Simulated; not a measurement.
# NaCrO2, a composed functional: a self-consistent calculation at fixed positions

Program: an electronic-structure code (development build), plane waves with its own PAW datasets. The cell is a known structure type with other elements put in, at an estimated volume. It was generated, and needn't be a real material.

## Input

Lengths are in Å, energies in eV and positions fractional. Keys for the starting density, mixing and convergence are left out.

```yaml
crystal:
  lattice:
    - [1.43547071, 2.48630747, 0.0]
    - [-1.43547071, 2.48630747, 0.0]
    - [0.0, -1.65753832, 5.29875856]
  atoms:
    - { symbol: Na, position: [0.0, 0.0, 0.0], spin: 0.0 }
    - { symbol: Cr, position: [0.5, 0.5, 0.5], spin: 3.0 }
    - { symbol: O, position: [0.228, 0.228, 0.684], spin: 0.0 }
    - { symbol: O, position: [0.772, 0.772, 0.316], spin: 0.0 }
kpoints:
  mp_grid: { grid: [4, 4, 2], shift: [0, 0, 0] }
magnetization:
  spin_polarized: true
scf:
  occupations: { method: fermi_dirac }
hamiltonian:
  pseudopotentials: { kind: paw }
  xc: { exchange: pbe, correlation: pbe, exx: { coeff: 0.204 } }
basis:
  ecutwfc: 420
```

## Result

The hybrid ran on the mesh above. Its free energy and density were then corrected to a 7×7×4 mesh, by adding the change that a PBE run showed between the two meshes.

- Free energy: -6001.3801 eV per cell, -1500.3450 eV per atom (its zero depends on the PAW datasets)
- Valence electrons: 35
- k-points at the start of the run: 14
- Spin: collinear
- Total spin moment of the cell: about 3.0 μB

Electrons near each atom are the smooth valence density's integral over a sphere (radii in Å: Na 1.40, Cr 1.40, O 0.95). The spheres may overlap, only waves up to 11 Å⁻¹ are summed, and the values aren't ionic charges. The spin moments are the program's own, from other spheres that don't overlap.

| Atom | Electrons | Spin moment, μB |
|---|---|---|
| Na 1 | 8.58 | 0.00 |
| Cr 2 | 14.79 | 2.37 |
| O 3 | 5.88 | 0.04 |
| O 4 | 5.88 | 0.04 |

Long-wave Fourier components of the smooth valence density, as its integral over the cell times exp(-iG·r), in electrons:

| h k l | d, Å | Re | Im |
|---|---|---|---|
| 0 0 1 | 5.299 | -8.53 | 0.00 |
| 0 0 2 | 2.649 | 9.14 | 0.00 |
| 0 1 0 | 2.456 | -0.90 | 0.00 |
| 1 1 -1 | 2.456 | -0.90 | 0.00 |
| 1 0 0 | 2.456 | -0.90 | 0.00 |
| 0 1 -1 | 2.373 | 6.55 | 0.00 |
| 1 1 0 | 2.373 | 6.55 | 0.00 |
| 1 0 -1 | 2.373 | 6.55 | 0.00 |
| 0 1 1 | 2.108 | 18.2 | 0.00 |
| 1 1 -2 | 2.108 | 18.2 | 0.00 |
| 1 0 1 | 2.108 | 18.2 | 0.00 |
| 0 1 -2 | 1.958 | 2.51 | 0.00 |
| 1 1 1 | 1.958 | 2.51 | 0.00 |
| 1 0 -2 | 1.958 | 2.51 | 0.00 |

This state isn't known to be the ground state.
